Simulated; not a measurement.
# Pr4Ge4Ni2, PBE: a self-consistent calculation at fixed positions

Program: an electronic-structure code (development build), plane waves with its own PAW datasets. The cell is a known structure type with other elements put in, then strained and with its atoms displaced. It was generated, and needn't be a real material.

## Input

Lengths are in Å, energies in eV and positions fractional. Keys for the starting density, mixing and convergence are left out.

```yaml
crystal:
  lattice:
    - [7.309394, 0.102159, -0.111251]
    - [0.102159, 7.111886, 0.091382]
    - [-0.065524, 0.053822, 4.289564]
  atoms:
    - { symbol: Pr, position: [0.165857, 0.72869, 0.486224] }
    - { symbol: Pr, position: [0.339736, 0.200322, 0.493711] }
    - { symbol: Pr, position: [0.843774, 0.310976, 0.504755] }
    - { symbol: Pr, position: [0.680358, 0.802636, 0.480448] }
    - { symbol: Ge, position: [0.397, 0.894223, 0.977331] }
    - { symbol: Ge, position: [0.091914, 0.397508, 0.119705] }
    - { symbol: Ge, position: [0.584919, 0.113441, 0.002604] }
    - { symbol: Ge, position: [0.900997, 0.630084, 0.04281] }
    - { symbol: Ni, position: [0.005938, 0.026149, 0.989529] }
    - { symbol: Ni, position: [0.503708, 0.469825, 0.977656] }
kpoints:
  mp_grid: { grid: [3, 3, 4], shift: [0.5, 0.5, 0.5] }
magnetization:
  spin_polarized: false
scf:
  occupations: { method: fermi_dirac }
  lower_state_search: "off"
hamiltonian:
  pseudopotentials: { kind: paw }
  xc: pbe
basis:
  ecutwfc: 420
```

## Result

- Free energy: -56597.7436 eV per cell, -5659.7744 eV per atom (its zero depends on the PAW datasets)
- Energy extrapolated to zero smearing: -56596.8829 eV per cell
- Valence electrons: 144
- k-points at the start of the run: 18
- Spin: not polarised

Electrons near each atom are the smooth valence density's integral over a sphere (radii in Å: Pr 1.40, Ge 1.40, Ni 1.38). The spheres may overlap, only waves up to 11 Å⁻¹ are summed, and the values aren't ionic charges.

| Atom | Electrons |
|---|---|
| Pr 1 | 10.47 |
| Pr 2 | 10.53 |
| Pr 3 | 10.52 |
| Pr 4 | 10.48 |
| Ge 5 | 13.38 |
| Ge 6 | 13.47 |
| Ge 7 | 13.45 |
| Ge 8 | 13.39 |
| Ni 9 | 17.22 |
| Ni 10 | 17.24 |

Long-wave Fourier components of the smooth valence density, as its integral over the cell times exp(-iG·r), in electrons:

| h k l | d, Å | Re | Im |
|---|---|---|---|
| 1 0 0 | 7.304 | 1.00 | -0.68 |
| 0 1 0 | 7.108 | 2.22 | -4.19 |
| 1 1 0 | 5.169 | -4.92 | 0.12 |
| 1 -1 0 | 5.022 | -2.86 | -6.32 |
| 0 0 1 | 4.287 | 40.1 | -8.15 |
| 1 0 -1 | 3.748 | -1.93 | 10.9 |
| 0 1 1 | 3.714 | 0.96 | 4.42 |
| 2 0 0 | 3.652 | 31.7 | 0.89 |
| 1 0 1 | 3.648 | -4.90 | -9.96 |
| 0 1 -1 | 3.629 | 3.92 | -10.6 |
| 0 2 0 | 3.554 | 11.1 | 3.27 |
| 1 -1 -1 | 3.326 | 3.05 | -7.93 |
| 1 1 -1 | 3.305 | 6.79 | -11.7 |
| 1 1 1 | 3.295 | 10.7 | 14.2 |

This state isn't known to be the ground state.
